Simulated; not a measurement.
# P2Yb2Si2, a composed functional: a self-consistent calculation at fixed positions

Program: an electronic-structure code (development build), plane waves with its own PAW datasets. The cell is a known structure type with other elements put in, at an estimated volume. It was generated, and needn't be a real material.

## Input

Lengths are in Å, energies in eV and positions fractional. Keys for the starting density, mixing and convergence are left out.

```yaml
crystal:
  lattice:
    - [4.09847085, 0.0, 0.0]
    - [-2.04923493, 3.54938289, 0.0]
    - [0.0, 0.0, 7.65035382]
  atoms:
    - { symbol: P, position: [0.3333, 0.6667, 0.25] }
    - { symbol: P, position: [0.6666, 0.3333, 0.75] }
    - { symbol: Yb, position: [0.0, 0.0, 0.0], spin: 1.0 }
    - { symbol: Yb, position: [0.0, 0.0, 0.5], spin: 1.0 }
    - { symbol: Si, position: [0.3333, 0.6667, 0.75] }
    - { symbol: Si, position: [0.6666, 0.3333, 0.25] }
kpoints:
  mp_grid: { grid: [3, 3, 1], shift: [0, 0, 0] }
magnetization:
  spin_polarized: true
scf:
  occupations: { method: fermi_dirac, width: 0.014 }
hamiltonian:
  pseudopotentials: { kind: paw }
  xc:
    exchange: hjs_pbesol
    correlation: pbesol
    exx: { coeff: 0.172, omega: 0.223 }
basis:
  ecutwfc: 420
```

## Result

The hybrid ran on the mesh above. Its free energy and density were then corrected to a 5×5×3 mesh, by adding the change that a PBEsol run showed between the two meshes.

- Free energy: -30133.3240 eV per cell, -5022.2207 eV per atom (its zero depends on the PAW datasets)
- Valence electrons: 66
- k-points at the start of the run: 4
- Spin: collinear, with every site's spin moment under 0.01 μB

Electrons near each atom are the smooth valence density's integral over a sphere (radii in Å: P 1.39, Yb 1.40, Si 1.40). The spheres may overlap, only waves up to 11 Å⁻¹ are summed, and the values aren't ionic charges.

| Atom | Electrons |
|---|---|
| P 1 | 4.70 |
| P 2 | 4.70 |
| Yb 3 | 22.17 |
| Yb 4 | 22.17 |
| Si 5 | 3.53 |
| Si 6 | 3.53 |

Long-wave Fourier components of the smooth valence density, as its integral over the cell times exp(-iG·r), in electrons:

| h k l | d, Å | Re | Im |
|---|---|---|---|
| 0 0 2 | 3.825 | 28.4 | 0.00 |
| 0 1 0 | 3.549 | 32.0 | 0.00 |
| 1 -1 0 | 3.549 | 32.0 | 0.00 |
| 1 0 0 | 3.549 | 32.0 | 0.00 |
| 0 1 1 | 3.220 | 1.28 | 0.00 |
| 0 1 -1 | 3.220 | -1.28 | 0.00 |
| 1 -1 1 | 3.220 | 1.28 | 0.00 |
| 1 -1 -1 | 3.220 | -1.28 | 0.00 |
| 1 0 1 | 3.220 | -1.28 | 0.00 |
| 1 0 -1 | 3.220 | 1.28 | 0.00 |
| 0 1 2 | 2.602 | 31.8 | 0.00 |
| 0 1 -2 | 2.602 | 31.8 | 0.00 |
| 1 0 2 | 2.602 | 31.8 | 0.00 |
| 1 0 -2 | 2.602 | 31.8 | 0.00 |

This state isn't known to be the ground state.
